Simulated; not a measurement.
# Br2Cl8S2, a composed functional: a self-consistent calculation at fixed positions

Program: an electronic-structure code (development build), plane waves with its own PAW datasets. The cell is disordered. It was generated, and needn't be a real material.

## Input

Lengths are in Å, energies in eV and positions fractional. Keys for the starting density, mixing and convergence are left out.

```yaml
crystal:
  lattice:
    - [7.3054, -0.815732, -1.050906]
    - [0.066596, 9.164541, 0.817103]
    - [0.257636, 0.305763, 5.787269]
  atoms:
    - { symbol: Br, position: [0.223437, 0.004266, 0.166095] }
    - { symbol: Br, position: [0.747047, 0.019227, 0.128325] }
    - { symbol: Cl, position: [0.867404, 0.371886, 0.362412] }
    - { symbol: Cl, position: [0.290403, 0.388545, 0.451561] }
    - { symbol: Cl, position: [0.431541, 0.097801, 0.685305] }
    - { symbol: Cl, position: [0.654454, 0.858767, 0.652343] }
    - { symbol: S, position: [0.281456, 0.596416, 0.836065] }
    - { symbol: S, position: [0.997129, 0.311669, 0.890749] }
    - { symbol: Cl, position: [0.014605, 0.051271, 0.613707] }
    - { symbol: Cl, position: [0.544659, 0.666098, 0.269321] }
    - { symbol: Cl, position: [0.784138, 0.580646, 0.905082] }
    - { symbol: Cl, position: [0.50261, 0.310221, 0.056495] }
kpoints:
  mp_grid: { grid: [3, 2, 3], shift: [0.5, 0.5, 0.5] }
magnetization:
  spin_polarized: false
scf:
  occupations: { method: fermi_dirac, width: 0.1472 }
  lower_state_search: "off"
hamiltonian:
  pseudopotentials: { kind: paw }
  xc: { exchange: rpw86, correlation: none }
basis:
  ecutwfc: 420
```

## Result

- Free energy: -15948.8293 eV per cell, -1329.0691 eV per atom (its zero depends on the PAW datasets)
- Energy extrapolated to zero smearing: -15947.9781 eV per cell
- Valence electrons: 82
- k-points at the start of the run: 9
- Spin: not polarised

Electrons near each atom are the smooth valence density's integral over a sphere (radii in Å: Br 1.40, Cl 1.28, S 1.32). The spheres may overlap, only waves up to 11 Å⁻¹ are summed, and the values aren't ionic charges.

| Atom | Electrons |
|---|---|
| Br 1 | 5.66 |
| Br 2 | 5.65 |
| Cl 3 | 5.86 |
| Cl 4 | 5.86 |
| Cl 5 | 5.86 |
| Cl 6 | 5.85 |
| S 7 | 4.59 |
| S 8 | 4.58 |
| Cl 9 | 5.88 |
| Cl 10 | 5.86 |
| Cl 11 | 5.85 |
| Cl 12 | 5.86 |

Long-wave Fourier components of the smooth valence density, as its integral over the cell times exp(-iG·r), in electrons:

| h k l | d, Å | Re | Im |
|---|---|---|---|
| 0 1 0 | 9.061 | 0.81 | -9.66 |
| 1 0 0 | 7.347 | -6.21 | 3.60 |
| 1 -1 0 | 6.014 | 7.86 | 6.64 |
| 0 0 1 | 5.720 | 2.62 | 1.43 |
| 1 1 0 | 5.442 | -5.24 | -6.77 |
| 0 1 1 | 5.152 | -5.94 | 3.75 |
| 1 0 -1 | 4.721 | -3.22 | 1.01 |
| 0 1 -1 | 4.574 | -1.56 | -2.49 |
| 0 2 0 | 4.531 | 9.49 | -0.33 |
| 1 -1 -1 | 4.521 | -2.39 | -6.63 |
| 1 0 1 | 4.332 | -0.16 | 6.70 |
| 1 -2 0 | 4.045 | 8.89 | -5.84 |
| 1 1 1 | 3.969 | -0.98 | -6.45 |
| 1 1 -1 | 3.917 | 6.45 | 8.58 |

This state isn't known to be the ground state.
